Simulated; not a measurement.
# Cd2Ti2O6, r2SCAN: a self-consistent calculation at fixed positions

Program: an electronic-structure code (development build), plane waves with its own PAW datasets. The cell matches entry 1010902 of the Crystallography Open Database, at 1.047 times its volume per atom.

## Input

Lengths are in Å, energies in eV and positions fractional. Keys for the starting density, mixing and convergence are left out.

```yaml
crystal:
  lattice:
    - [7.61602602, 0.0, 0.0]
    - [0.0, 3.80801301, 0.0]
    - [0.0, 0.0, 3.80801301]
  atoms:
    - { symbol: Cd, position: [0.0, 0.0, 0.0] }
    - { symbol: Cd, position: [0.5, 0.0, 0.0] }
    - { symbol: Ti, position: [0.25, 0.5, 0.5] }
    - { symbol: Ti, position: [0.75, 0.5, 0.5] }
    - { symbol: O, position: [0.0, 0.0, 0.5] }
    - { symbol: O, position: [0.5, 0.0, 0.5] }
    - { symbol: O, position: [0.25, 0.0, 0.0] }
    - { symbol: O, position: [0.75, 0.0, 0.0] }
    - { symbol: O, position: [0.0, 0.5, 0.0] }
    - { symbol: O, position: [0.5, 0.5, 0.0] }
kpoints:
  mp_grid: { grid: [3, 5, 5], shift: [0.0, 0.5, 0.5] }
magnetization:
  spin_polarized: true
scf:
  occupations: { method: fermi_dirac }
hamiltonian:
  pseudopotentials: { kind: paw }
  xc: r2scan
basis:
  ecutwfc: 500
```

## Result

- Free energy: -24944.2497 eV per cell, -2494.4250 eV per atom (its zero depends on the PAW datasets)
- Energy extrapolated to zero smearing: -24944.1531 eV per cell
- Valence electrons: 100
- k-points at the start of the run: 12
- Spin: collinear
- Total spin moment of the cell: about 3.0 μB

Electrons near each atom are the smooth valence density's integral over a sphere (radii in Å: Cd 1.40, Ti 1.40, O 0.95). The spheres may overlap, only waves up to 11 Å⁻¹ are summed, and the values aren't ionic charges. The spin moments are the program's own, from other spheres that don't overlap.

| Atom | Electrons | Spin moment, μB |
|---|---|---|
| Cd 1 | 20.54 | 0.00 |
| Cd 2 | 20.54 | 0.00 |
| Ti 3 | 10.21 | 1.40 |
| Ti 4 | 10.21 | 1.40 |
| O 5 | 5.78 | -0.02 |
| O 6 | 5.78 | -0.02 |
| O 7 | 5.78 | -0.02 |
| O 8 | 5.78 | -0.02 |
| O 9 | 5.78 | -0.02 |
| O 10 | 5.78 | -0.02 |

Long-wave Fourier components of the smooth valence density, as the integral over the cell of the density times exp(-iG·r), in electrons:

| h k l | d, Å | Re | Im |
|---|---|---|---|
| 0 0 1 | 3.808 | 23.9 | 0.00 |
| 0 1 0 | 3.808 | 23.9 | 0.00 |
| 2 0 0 | 3.808 | 23.9 | 0.00 |
| 0 1 1 | 2.693 | 29.5 | 0.00 |
| 0 1 -1 | 2.693 | 29.5 | 0.00 |
| 2 0 1 | 2.693 | 29.5 | 0.00 |
| 2 0 -1 | 2.693 | 29.5 | 0.00 |
| 2 1 0 | 2.693 | 29.5 | 0.00 |
| 2 -1 0 | 2.693 | 29.5 | 0.00 |
| 2 1 1 | 2.199 | -10.8 | 0.00 |
| 2 1 -1 | 2.199 | -10.8 | 0.00 |
| 2 -1 1 | 2.199 | -10.8 | 0.00 |
| 2 -1 -1 | 2.199 | -10.8 | 0.00 |
| 0 0 2 | 1.904 | 43.8 | 0.00 |

This state isn't known to be the ground state.
